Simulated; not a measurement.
# Au5Ca, a composed functional: a self-consistent calculation at fixed positions

Program: an electronic-structure code (development build), plane waves with its own PAW datasets. The cell is a slab in vacuum. It was generated, and needn't be a real material.

## Input

Lengths are in Å, energies in eV and positions fractional. Keys for the starting density, mixing and convergence are left out.

```yaml
crystal:
  lattice:
    - [5.57335, 0.0, 0.0]
    - [-2.832303, 4.722293, 0.0]
    - [0.0, 0.0, 14.367711]
  atoms:
    - { symbol: Au, position: [0.177105, 0.820948, 0.061781] }
    - { symbol: Ca, position: [0.865605, 0.14411, 0.129577] }
    - { symbol: Au, position: [0.511811, 0.458736, 0.097818] }
    - { symbol: Au, position: [0.869301, 0.675472, 0.259373] }
    - { symbol: Au, position: [0.358958, 0.182523, 0.261709] }
    - { symbol: Au, position: [0.381872, 0.670665, 0.248776] }
kpoints:
  mp_grid: { grid: [4, 4, 1], shift: [0.5, 0.0, 0.0] }
magnetization:
  spin_polarized: false
scf:
  occupations: { method: fermi_dirac }
  lower_state_search: "off"
hamiltonian:
  pseudopotentials: { kind: paw }
  xc: { exchange: { rpbe: 0.28, pbe: 0.72 }, correlation: vwn5 }
basis:
  ecutwfc: 420
```

## Result

- Free energy: -68077.0339 eV per cell, -11346.1723 eV per atom (its zero depends on the PAW datasets)
- Energy extrapolated to zero smearing: -68076.9948 eV per cell
- Valence electrons: 105
- k-points at the start of the run: 8
- Spin: not polarised

Electrons near each atom are the smooth valence density's integral over a sphere (radii in Å: Au 1.40, Ca 1.40). The spheres may overlap, only waves up to 11 Å⁻¹ are summed, and the values aren't ionic charges.

| Atom | Electrons |
|---|---|
| Au 1 | 17.71 |
| Ca 2 | 8.33 |
| Au 3 | 17.83 |
| Au 4 | 17.84 |
| Au 5 | 17.89 |
| Au 6 | 17.88 |

Long-wave Fourier components of the smooth valence density, as its integral over the cell times exp(-iG·r), in electrons:

| h k l | d, Å | Re | Im |
|---|---|---|---|
| 0 0 1 | 14.368 | 36.6 | -80.3 |
| 0 0 2 | 7.184 | -33.9 | -32.8 |
| 1 -1 0 | 4.820 | 12.4 | -23.6 |
| 0 0 3 | 4.789 | 1.91 | 11.8 |
| 1 0 0 | 4.780 | -14.4 | -18.5 |
| 0 1 0 | 4.722 | -11.7 | 17.6 |
| 1 -1 1 | 4.570 | -14.0 | -20.6 |
| 1 -1 -1 | 4.570 | 16.7 | 3.75 |
| 1 0 1 | 4.535 | -14.4 | 5.18 |
| 1 0 -1 | 4.535 | 8.63 | -21.1 |
| 0 1 1 | 4.486 | 8.85 | 16.5 |
| 0 1 -1 | 4.486 | -14.9 | -4.55 |
| 1 -1 2 | 4.003 | -11.5 | -1.73 |
| 1 -1 -2 | 4.003 | -7.47 | 5.84 |

This state isn't known to be the ground state.
